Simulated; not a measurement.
# In2ScLi4, a composed functional: a self-consistent calculation at fixed positions

Program: an electronic-structure code (development build), plane waves with its own PAW datasets. The cell is a known structure type with other elements put in, at an estimated volume. It was generated, and needn't be a real material.

## Input

Lengths are in Å, energies in eV and positions fractional. Keys for the starting density, mixing and convergence are left out.

```yaml
crystal:
  lattice:
    - [4.8493, 0.0, 0.0]
    - [-2.42465, 4.199624, 0.0]
    - [-2.42465, 1.399875, 6.639147]
  atoms:
    - { symbol: In, position: [0.40695, 0.59305, 0.22085] }
    - { symbol: In, position: [0.26645, 0.73355, 0.79935] }
    - { symbol: Sc, position: [0.1244, 0.8756, 0.3732] }
    - { symbol: Li, position: [0.836, 0.164, 0.508] }
    - { symbol: Li, position: [0.7006, 0.2994, 0.1018] }
    - { symbol: Li, position: [0.9967, 0.0033, 0.9901] }
    - { symbol: Li, position: [0.541, 0.459, 0.623] }
kpoints:
  mp_grid: { grid: [3, 3, 2], shift: [0, 0, 0] }
magnetization:
  spin_polarized: false
scf:
  occupations: { method: fermi_dirac, width: 0.0657 }
hamiltonian:
  pseudopotentials: { kind: paw }
  xc:
    exchange: hjs_pbesol
    correlation: pbesol
    exx: { coeff: 0.244, omega: 0.237 }
basis:
  ecutwfc: 420
```

## Result

The hybrid ran on the mesh above. Its free energy and density were then corrected to a 5×5×3 mesh, by adding the change that a PBEsol run showed between the two meshes.

- Free energy: -14030.9342 eV per cell, -2004.4192 eV per atom (its zero depends on the PAW datasets)
- Valence electrons: 49
- k-points at the start of the run: 8
- Spin: not polarised

Electrons near each atom are the smooth valence density's integral over a sphere (radii in Å: In 1.40, Sc 1.40, Li 1.40). The spheres may overlap, only waves up to 11 Å⁻¹ are summed, and the values aren't ionic charges.

| Atom | Electrons |
|---|---|
| In 1 | 11.67 |
| In 2 | 11.51 |
| Sc 3 | 9.44 |
| Li 4 | 2.63 |
| Li 5 | 2.67 |
| Li 6 | 2.64 |
| Li 7 | 2.70 |

Long-wave Fourier components of the smooth valence density, as its integral over the cell times exp(-iG·r), in electrons:

| h k l | d, Å | Re | Im |
|---|---|---|---|
| 0 0 1 | 6.639 | -0.91 | -6.62 |
| 0 1 0 | 4.109 | -2.94 | 15.6 |
| 1 0 0 | 4.109 | -2.94 | -15.6 |
| 1 -1 -1 | 4.109 | -2.93 | 15.6 |
| 0 1 1 | 3.870 | -4.10 | 2.53 |
| 1 0 -1 | 3.870 | -4.10 | -2.53 |
| 1 -1 0 | 3.870 | -4.10 | 2.53 |
| 0 0 2 | 3.320 | -10.2 | 4.67 |
| 0 1 -1 | 3.210 | -2.31 | -1.29 |
| 1 0 1 | 3.210 | -2.31 | 1.29 |
| 1 -1 -2 | 3.210 | -2.32 | -1.29 |
| 0 1 2 | 2.890 | -0.56 | -3.40 |
| 1 0 -2 | 2.890 | -0.56 | 3.40 |
| 1 -1 1 | 2.890 | -0.55 | -3.40 |

This state isn't known to be the ground state.
